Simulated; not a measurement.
# Sc3Ag3Sn3, PBE: a self-consistent calculation at fixed positions

Program: an electronic-structure code (development build), plane waves with its own PAW datasets. The cell is a slab in vacuum. It was generated, and needn't be a real material.

## Input

Lengths are in Å, energies in eV and positions fractional. Keys for the starting density, mixing and convergence are left out.

```yaml
crystal:
  lattice:
    - [7.002049, 0.0, 0.0]
    - [0.004538, 4.3924, 0.0]
    - [0.0, 0.0, 13.678166]
  atoms:
    - { symbol: Sc, position: [0.375604, 0.482694, 0.059167] }
    - { symbol: Sc, position: [0.712992, 0.521413, 0.259703] }
    - { symbol: Sc, position: [0.260298, 0.515312, 0.319123] }
    - { symbol: Ag, position: [0.692887, 0.970558, 0.043833] }
    - { symbol: Ag, position: [0.539157, 0.046279, 0.39543] }
    - { symbol: Ag, position: [0.057617, 0.037187, 0.153856] }
    - { symbol: Sn, position: [0.473674, 0.991348, 0.213281] }
    - { symbol: Sn, position: [0.93831, 0.004033, 0.349183] }
    - { symbol: Sn, position: [0.941829, 0.484236, 0.052492] }
kpoints:
  mp_grid: { grid: [3, 4, 1], shift: [0.5, 0.0, 0.0] }
magnetization:
  spin_polarized: false
scf:
  occupations: { method: fermi_dirac }
  lower_state_search: "off"
hamiltonian:
  pseudopotentials: { kind: paw }
  xc: pbe
basis:
  ecutwfc: 420
```

## Result

- Free energy: -47250.5791 eV per cell, -5250.0643 eV per atom (its zero depends on the PAW datasets)
- Energy extrapolated to zero smearing: -47250.4420 eV per cell
- Valence electrons: 132
- k-points at the start of the run: 7
- Spin: not polarised

Electrons near each atom are the smooth valence density's integral over a sphere (radii in Å: Sc 1.40, Ag 1.40, Sn 1.40). The spheres may overlap, only waves up to 11 Å⁻¹ are summed, and the values aren't ionic charges.

| Atom | Electrons |
|---|---|
| Sc 1 | 9.29 |
| Sc 2 | 9.52 |
| Sc 3 | 9.35 |
| Ag 4 | 18.06 |
| Ag 5 | 18.08 |
| Ag 6 | 18.14 |
| Sn 7 | 12.51 |
| Sn 8 | 12.28 |
| Sn 9 | 12.31 |

Long-wave Fourier components of the smooth valence density, as its integral over the cell times exp(-iG·r), in electrons:

| h k l | d, Å | Re | Im |
|---|---|---|---|
| 0 0 1 | 13.678 | 26.5 | -84.4 |
| 1 0 0 | 7.002 | -5.42 | 14.7 |
| 0 0 2 | 6.839 | -0.97 | -8.02 |
| 1 0 1 | 6.233 | 15.4 | 9.51 |
| 1 0 -1 | 6.233 | 8.84 | 4.28 |
| 1 0 2 | 4.893 | -3.70 | -2.15 |
| 1 0 -2 | 4.893 | 0.95 | 26.6 |
| 0 0 3 | 4.559 | 23.9 | -30.7 |
| 0 1 0 | 4.392 | 31.7 | -4.92 |
| 0 1 1 | 4.182 | -8.87 | -20.0 |
| 0 1 -1 | 4.182 | -2.13 | 24.6 |
| 1 0 3 | 3.821 | 1.87 | 12.8 |
| 1 0 -3 | 3.821 | -12.8 | 15.1 |
| 1 1 0 | 3.723 | -10.4 | 14.0 |

This state isn't known to be the ground state.
